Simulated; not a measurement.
# Ba2WNiO6, PBE: a self-consistent calculation at fixed positions

Program: an electronic-structure code (development build), plane waves with its own PAW datasets. The cell matches entry 1541639 of the Crystallography Open Database, at 1.043 times its volume per atom.

## Input

Lengths are in Å, energies in eV and positions fractional. Keys for the starting density, mixing and convergence are left out.

```yaml
crystal:
  lattice:
    - [0.0, 4.088842, 4.088842]
    - [4.088842, 0.0, 4.088842]
    - [4.088842, 4.088842, 0.0]
  atoms:
    - { symbol: Ba, position: [0.25, 0.25, 0.25] }
    - { symbol: Ba, position: [0.75, 0.75, 0.75] }
    - { symbol: W, position: [0.0, 0.0, 0.0] }
    - { symbol: Ni, position: [0.5, 0.5, 0.5] }
    - { symbol: O, position: [0.753, 0.247, 0.247] }
    - { symbol: O, position: [0.247, 0.753, 0.247] }
    - { symbol: O, position: [0.247, 0.753, 0.753] }
    - { symbol: O, position: [0.753, 0.247, 0.753] }
    - { symbol: O, position: [0.247, 0.247, 0.753] }
    - { symbol: O, position: [0.753, 0.753, 0.247] }
kpoints:
  mp_grid: { grid: [4, 4, 4], shift: [0.0, 0.0, 0.0] }
magnetization:
  spin_polarized: false
scf:
  occupations: { method: fermi_dirac }
  lower_state_search: "off"
hamiltonian:
  pseudopotentials: { kind: paw }
  xc: pbe
basis:
  ecutwfc: 420
```

## Result

- Free energy: -31535.2355 eV per cell, -3153.5236 eV per atom (its zero depends on the PAW datasets)
- Energy extrapolated to zero smearing: -31535.1457 eV per cell
- Valence electrons: 88
- k-points at the start of the run: 8
- Spin: not polarised

Electrons near each atom are the smooth valence density's integral over a sphere (radii in Å: Ba 1.40, W 1.40, Ni 1.38, O 0.95). The spheres may overlap, only waves up to 11 Å⁻¹ are summed, and the values aren't ionic charges.

| Atom | Electrons |
|---|---|
| Ba 1 | 7.39 |
| Ba 2 | 7.39 |
| W 3 | 12.76 |
| Ni 4 | 17.68 |
| O 5 | 5.66 |
| O 6 | 5.66 |
| O 7 | 5.66 |
| O 8 | 5.66 |
| O 9 | 5.66 |
| O 10 | 5.66 |

Long-wave Fourier components of the smooth valence density, as its integral over the cell times exp(-iG·r), in electrons:

| h k l | d, Å | Re | Im |
|---|---|---|---|
| 0 0 1 | 4.721 | -4.89 | 0.00 |
| 0 1 0 | 4.721 | -4.89 | 0.00 |
| 1 0 0 | 4.721 | -4.89 | 0.00 |
| 1 1 1 | 4.721 | -4.89 | 0.00 |
| 0 1 1 | 4.089 | 24.1 | 0.00 |
| 1 0 1 | 4.089 | 24.1 | 0.00 |
| 1 1 0 | 4.089 | 24.1 | 0.00 |
| 1 2 1 | 2.891 | 17.7 | 0.00 |
| 2 1 1 | 2.891 | 17.7 | 0.00 |
| 0 1 -1 | 2.891 | 17.7 | 0.00 |
| 1 0 -1 | 2.891 | 17.7 | 0.00 |
| 1 1 2 | 2.891 | 17.7 | 0.00 |
| 1 -1 0 | 2.891 | 17.7 | 0.00 |
| 0 1 2 | 2.466 | -6.77 | 0.00 |

This state isn't known to be the ground state.
